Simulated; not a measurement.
# Cl2O2Sc2, r2SCAN: a self-consistent calculation at fixed positions

Program: an electronic-structure code (development build), plane waves with its own PAW datasets. The cell is a known structure type with other elements put in, at an estimated volume, with no exact symmetry. It was generated, and needn't be a real material.

## Input

Lengths are in Å, energies in eV and positions fractional. Keys for the starting density, mixing and convergence are left out.

```yaml
crystal:
  lattice:
    - [3.53292374, -0.03339191, 0.03069897]
    - [-0.03718968, 3.86920385, -0.08818512]
    - [0.07522387, -0.19402017, 8.69685695]
  atoms:
    - { symbol: Cl, position: [0.225892, 0.224443, 0.173051] }
    - { symbol: Cl, position: [0.753658, 0.733825, 0.828313] }
    - { symbol: O, position: [0.756801, 0.756652, 0.460233] }
    - { symbol: O, position: [0.209159, 0.254881, 0.525085] }
    - { symbol: Sc, position: [0.751541, 0.270279, 0.402291] }
    - { symbol: Sc, position: [0.253694, 0.786948, 0.610203] }
kpoints:
  mp_grid: { grid: [5, 5, 2], shift: [0.0, 0.5, 0.5] }
magnetization:
  spin_polarized: false
scf:
  occupations: { method: fermi_dirac }
  lower_state_search: "off"
hamiltonian:
  pseudopotentials: { kind: paw }
  xc: r2scan
basis:
  ecutwfc: 500
```

## Result

- Free energy: -7599.1684 eV per cell, -1266.5281 eV per atom (its zero depends on the PAW datasets)
- Energy extrapolated to zero smearing: -7599.1684 eV per cell
- Valence electrons: 48
- k-points at the start of the run: 25
- Spin: not polarised

Electrons near each atom are the smooth valence density's integral over a sphere (radii in Å: Cl 1.28, O 0.95, Sc 1.40). The spheres may overlap, only waves up to 11 Å⁻¹ are summed, and the values aren't ionic charges.

| Atom | Electrons |
|---|---|
| Cl 1 | 6.21 |
| Cl 2 | 6.21 |
| O 3 | 5.82 |
| O 4 | 5.84 |
| Sc 5 | 10.13 |
| Sc 6 | 9.75 |

Long-wave Fourier components of the smooth valence density, as its integral over the cell times exp(-iG·r), in electrons:

| h k l | d, Å | Re | Im |
|---|---|---|---|
| 0 0 1 | 8.689 | -21.1 | -0.02 |
| 0 0 2 | 4.345 | 8.20 | 0.60 |
| 0 1 0 | 3.866 | 1.07 | -0.12 |
| 0 1 -1 | 3.592 | 13.7 | 0.12 |
| 1 0 0 | 3.532 | 2.18 | 0.23 |
| 0 1 1 | 3.475 | -14.2 | 1.01 |
| 1 0 1 | 3.291 | 1.92 | -0.82 |
| 1 0 -1 | 3.253 | -4.01 | 0.07 |
| 0 1 -2 | 2.955 | -2.71 | 1.41 |
| 0 0 3 | 2.896 | -9.41 | -1.49 |
| 0 1 2 | 2.826 | 2.64 | -3.83 |
| 1 0 2 | 2.763 | -18.7 | 0.31 |
| 1 0 -2 | 2.719 | 20.1 | 1.10 |
| 1 -1 0 | 2.632 | 2.81 | -0.97 |

This state isn't known to be the ground state.
